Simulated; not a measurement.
# Pd3, a composed functional: a self-consistent calculation at fixed positions

Program: an electronic-structure code (development build), plane waves with its own PAW datasets. The cell is a crystal's, with a point defect. It was generated, and needn't be a real material.

## Input

Lengths are in Å, energies in eV and positions fractional. Keys for the starting density, mixing and convergence are left out.

```yaml
crystal:
  lattice:
    - [4.089923, -0.025022, -0.037415]
    - [-0.025022, 3.999012, -0.032899]
    - [-0.037415, -0.032899, 4.067071]
  atoms:
    - { symbol: Pd, position: [0.997474, 0.528187, 0.480502] }
    - { symbol: Pd, position: [0.501249, 0.021217, 0.512807] }
    - { symbol: Pd, position: [0.50307, 0.446539, 0.015249] }
kpoints:
  mp_grid: { grid: [5, 5, 5], shift: [0.0, 0.5, 0.0] }
magnetization:
  spin_polarized: false
scf:
  occupations: { method: fermi_dirac }
  lower_state_search: "off"
hamiltonian:
  pseudopotentials: { kind: paw }
  xc: { exchange: slater, correlation: lda }
basis:
  ecutwfc: 420
```

## Result

- Free energy: -20530.7165 eV per cell, -6843.5722 eV per atom (its zero depends on the PAW datasets)
- Energy extrapolated to zero smearing: -20530.6279 eV per cell
- Valence electrons: 54
- k-points at the start of the run: 63
- Spin: not polarised

Electrons near each atom are the smooth valence density's integral over a sphere (radii in Å: Pd 1.40). The spheres may overlap, only waves up to 11 Å⁻¹ are summed, and the values aren't ionic charges.

| Atom | Electrons |
|---|---|
| Pd 1 | 16.99 |
| Pd 2 | 17.04 |
| Pd 3 | 17.02 |

Long-wave Fourier components of the smooth valence density, as its integral over the cell times exp(-iG·r), in electrons:

| h k l | d, Å | Re | Im |
|---|---|---|---|
| 1 0 0 | 4.089 | -14.0 | 0.61 |
| 0 0 1 | 4.066 | -13.9 | -1.94 |
| 0 1 0 | 3.998 | -13.0 | -3.99 |
| 1 0 -1 | 2.910 | -11.2 | 1.15 |
| 1 -1 0 | 2.877 | -11.6 | -7.47 |
| 0 1 -1 | 2.875 | -10.6 | -7.39 |
| 1 0 1 | 2.857 | -11.0 | -1.23 |
| 1 1 0 | 2.841 | -11.3 | 6.80 |
| 0 1 1 | 2.828 | -10.4 | -0.86 |
| 1 1 -1 | 2.356 | 26.4 | 0.55 |
| 1 -1 -1 | 2.350 | 26.9 | 0.16 |
| 1 -1 1 | 2.347 | 26.0 | -0.74 |
| 1 1 1 | 2.303 | 26.4 | -0.35 |
| 2 0 0 | 2.045 | 23.0 | -0.17 |

This state isn't known to be the ground state.
